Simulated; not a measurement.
# Te2Li4CdSbAu, LDA: a self-consistent calculation at fixed positions

Program: an electronic-structure code (development build), plane waves with its own PAW datasets. The cell is a stack of two films. It was generated, and needn't be a real material.

## Input

Lengths are in Å, energies in eV and positions fractional. Keys for the starting density, mixing and convergence are left out.

```yaml
crystal:
  lattice:
    - [4.574068, 1.0e-06, 0.025394]
    - [2.287035, 3.935905, 0.021767]
    - [0.067965, 0.028032, 11.904079]
  atoms:
    - { symbol: Te, position: [0.092114, 0.012072, 0.049475] }
    - { symbol: Te, position: [0.453233, 0.226136, 0.37012] }
    - { symbol: Li, position: [0.414238, 0.280967, 0.145376] }
    - { symbol: Li, position: [0.796381, 0.635745, 0.452425] }
    - { symbol: Li, position: [0.148619, 0.905986, 0.261152] }
    - { symbol: Li, position: [0.520861, 0.301314, 0.607586] }
    - { symbol: Cd, position: [0.528185, 0.465146, 0.899645] }
    - { symbol: Sb, position: [0.83329, 0.858089, 0.772959] }
    - { symbol: Au, position: [0.136228, 0.170334, 0.835925] }
kpoints:
  mp_grid: { grid: [5, 5, 2], shift: [0.5, 0.5, 0.5] }
magnetization:
  spin_polarized: false
scf:
  occupations: { method: fermi_dirac }
  lower_state_search: "off"
hamiltonian:
  pseudopotentials: { kind: paw }
  xc: lda
basis:
  ecutwfc: 420
```

## Result

- Free energy: -41783.4930 eV per cell, -4642.6103 eV per atom (its zero depends on the PAW datasets)
- Energy extrapolated to zero smearing: -41783.4754 eV per cell
- Valence electrons: 98
- k-points at the start of the run: 25
- Spin: not polarised

Electrons near each atom are the smooth valence density's integral over a sphere (radii in Å: Te 1.40, Li 1.40, Cd 1.40, Sb 1.40, Au 1.40). The spheres may overlap, only waves up to 11 Å⁻¹ are summed, and the values aren't ionic charges.

| Atom | Electrons |
|---|---|
| Te 1 | 14.28 |
| Te 2 | 14.25 |
| Li 3 | 2.71 |
| Li 4 | 2.60 |
| Li 5 | 2.68 |
| Li 6 | 2.47 |
| Cd 7 | 18.92 |
| Sb 8 | 13.27 |
| Au 9 | 18.12 |

Long-wave Fourier components of the smooth valence density, as its integral over the cell times exp(-iG·r), in electrons:

| h k l | d, Å | Re | Im |
|---|---|---|---|
| 0 0 1 | 11.903 | 27.9 | 21.4 |
| 0 0 2 | 5.952 | -4.98 | 37.9 |
| 0 0 3 | 3.968 | -9.68 | -9.74 |
| 1 0 0 | 3.955 | -4.05 | -8.79 |
| 1 1 0 | 3.955 | 11.1 | 3.17 |
| 0 1 0 | 3.936 | 11.0 | -21.0 |
| 1 1 1 | 3.767 | 27.4 | -16.0 |
| 1 0 1 | 3.761 | 1.39 | -0.27 |
| 1 0 -1 | 3.745 | 17.3 | -15.8 |
| 0 1 1 | 3.742 | 0.21 | -4.81 |
| 1 1 -1 | 3.740 | 15.8 | -19.2 |
| 0 1 -1 | 3.732 | 5.92 | 0.35 |
| 1 1 2 | 3.312 | 12.2 | -9.64 |
| 1 0 2 | 3.305 | -4.09 | -19.3 |

This state isn't known to be the ground state.
